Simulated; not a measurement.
# Sc3Fe4Sn2, PBE: a self-consistent calculation at fixed positions

Program: an electronic-structure code (development build), plane waves with its own PAW datasets. The cell is a crystal's, with a point defect. It was generated, and needn't be a real material.

## Input

Lengths are in Å, energies in eV and positions fractional. Keys for the starting density, mixing and convergence are left out.

```yaml
crystal:
  lattice:
    - [7.115512, -0.130218, 0.020302]
    - [-0.130218, 7.114645, -0.011413]
    - [0.009589, -0.00539, 3.363068]
  atoms:
    - { symbol: Sc, position: [0.140573, 0.658572, 0.515582] }
    - { symbol: Sc, position: [0.30453, 0.152204, 0.552425] }
    - { symbol: Sc, position: [0.671779, 0.828691, 0.494716] }
    - { symbol: Fe, position: [0.343623, 0.858003, 0.932837] }
    - { symbol: Fe, position: [0.13168, 0.382539, 0.979983] }
    - { symbol: Fe, position: [0.603754, 0.13613, 0.982615] }
    - { symbol: Fe, position: [0.847998, 0.609505, 0.029414] }
    - { symbol: Sn, position: [0.020978, 0.992692, 0.965953] }
    - { symbol: Sn, position: [0.489386, 0.497328, 0.962115] }
kpoints:
  mp_grid: { grid: [3, 3, 5], shift: [0.0, 0.5, 0.0] }
magnetization:
  spin_polarized: false
scf:
  occupations: { method: fermi_dirac, width: 0.0127 }
  lower_state_search: "off"
hamiltonian:
  pseudopotentials: { kind: paw }
  xc: pbe
basis:
  ecutwfc: 420
```

## Result

- Free energy: -36374.1750 eV per cell, -4041.5750 eV per atom (its zero depends on the PAW datasets)
- Energy extrapolated to zero smearing: -36374.1695 eV per cell
- Valence electrons: 125
- k-points at the start of the run: 23
- Spin: not polarised

Electrons near each atom are the smooth valence density's integral over a sphere (radii in Å: Sc 1.40, Fe 1.40, Sn 1.40). The spheres may overlap, only waves up to 11 Å⁻¹ are summed, and the values aren't ionic charges.

| Atom | Electrons |
|---|---|
| Sc 1 | 9.88 |
| Sc 2 | 9.88 |
| Sc 3 | 9.64 |
| Fe 4 | 15.83 |
| Fe 5 | 15.63 |
| Fe 6 | 15.39 |
| Fe 7 | 15.56 |
| Sn 8 | 12.43 |
| Sn 9 | 12.36 |

Long-wave Fourier components of the smooth valence density, as its integral over the cell times exp(-iG·r), in electrons:

| h k l | d, Å | Re | Im |
|---|---|---|---|
| 1 0 0 | 7.112 | -3.18 | -12.8 |
| 0 1 0 | 7.111 | 1.53 | 8.96 |
| 1 -1 0 | 5.123 | -3.46 | -6.45 |
| 1 1 0 | 4.939 | -16.5 | 4.07 |
| 2 0 0 | 3.556 | 0.36 | -10.8 |
| 0 2 0 | 3.555 | 8.38 | -6.16 |
| 0 0 1 | 3.363 | 44.2 | 12.5 |
| 2 -1 0 | 3.228 | 17.1 | 7.28 |
| 1 -2 0 | 3.228 | -14.3 | 1.15 |
| 2 1 0 | 3.135 | -19.3 | -8.07 |
| 1 2 0 | 3.135 | 24.8 | 1.59 |
| 1 0 1 | 3.047 | 9.31 | -1.98 |
| 0 1 -1 | 3.044 | -6.98 | -11.6 |
| 0 1 1 | 3.037 | -5.17 | -1.66 |

This state isn't known to be the ground state.
